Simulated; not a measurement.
# F6VHf, LDA with spin-orbit coupling: a self-consistent calculation at fixed positions

Program: an electronic-structure code (development build), plane waves with its own PAW datasets. The cell is strained, with displaced atoms. It was generated, and needn't be a real material.

## Input

Lengths are in Å, energies in eV and positions fractional. Keys for the starting density, mixing and convergence are left out.

```yaml
crystal:
  lattice:
    - [0.145558, 4.176129, 4.091261]
    - [4.112059, 0.090778, 4.146041]
    - [4.087764, 4.206614, 0.115072]
  atoms:
    - { symbol: F, position: [0.223039, 0.265569, 0.733837] }
    - { symbol: F, position: [0.738875, 0.76982, 0.251128] }
    - { symbol: F, position: [0.775024, 0.245578, 0.258196] }
    - { symbol: F, position: [0.245127, 0.777819, 0.725049] }
    - { symbol: F, position: [0.243423, 0.74294, 0.237867] }
    - { symbol: F, position: [0.752912, 0.237812, 0.771186] }
    - { symbol: V, position: [0.510857, 0.498048, 0.476795], spin: 2, spin_axis: [0.02489, 0.71411, 0.69959] }
    - { symbol: Hf, position: [0.99788, 0.98749, 0.012367] }
kpoints:
  mp_grid: { grid: [4, 4, 4], shift: [0.5, 0.0, 0.5] }
magnetization:
  noncollinear: true
  spin_orbit: true
scf:
  occupations: { method: fermi_dirac }
hamiltonian:
  pseudopotentials: { kind: paw_fr }
  xc: lda
basis:
  ecutwfc: 420
```

## Result

- Free energy: -23126.1579 eV per cell, -2890.7697 eV per atom (its zero depends on the PAW datasets)
- Energy extrapolated to zero smearing: -23126.1554 eV per cell
- Valence electrons: 81
- k-points at the start of the run: 64
- Spin: spinor wavefunctions
- Total spin moment of the cell: about (0.1, 2.1, 2.1) μB

Electrons near each atom are the smooth valence density's integral over a sphere (radii in Å: F 0.96, V 1.40, Hf 1.40). The spheres may overlap, only waves up to 11 Å⁻¹ are summed, and the values aren't ionic charges. The spin moments are the program's own, under a smooth weight round each atom that overlaps its neighbours', so an atom can show some of a neighbour's spin and they needn't add up to the total.

| Atom | Electrons | Spin moment (x, y, z), μB |
|---|---|---|
| F 1 | 6.71 | 0.00, 0.07, 0.07 |
| F 2 | 6.76 | 0.00, 0.09, 0.08 |
| F 3 | 6.76 | 0.01, 0.14, 0.14 |
| F 4 | 6.72 | 0.00, 0.06, 0.06 |
| F 5 | 6.74 | 0.00, 0.07, 0.07 |
| F 6 | 6.71 | 0.00, 0.04, 0.04 |
| V 7 | 12.29 | 0.06, 1.69, 1.66 |
| Hf 8 | 24.57 | 0.00, 0.04, 0.04 |

Long-wave Fourier components of the smooth valence density, as its integral over the cell times exp(-iG·r), in electrons:

| h k l | d, Å | Re | Im |
|---|---|---|---|
| 1 1 1 | 4.844 | 12.7 | -0.36 |
| 0 1 0 | 4.704 | 12.4 | 1.37 |
| 0 0 1 | 4.663 | 10.2 | -3.18 |
| 1 0 0 | 4.616 | 13.0 | 0.96 |
| 1 0 1 | 4.144 | 42.1 | 1.63 |
| 1 1 0 | 4.058 | 42.0 | 0.39 |
| 0 1 1 | 4.023 | 41.9 | 1.42 |
| 1 1 2 | 2.930 | 14.4 | 2.13 |
| 2 1 1 | 2.920 | 14.5 | -3.36 |
| 1 2 1 | 2.918 | 14.4 | 5.84 |
| 0 1 -1 | 2.880 | 13.9 | 0.97 |
| 1 -1 0 | 2.845 | 14.0 | 1.09 |
| 1 0 -1 | 2.799 | 13.8 | 0.69 |
| 2 1 2 | 2.528 | 4.83 | -1.35 |

This state isn't known to be the ground state.
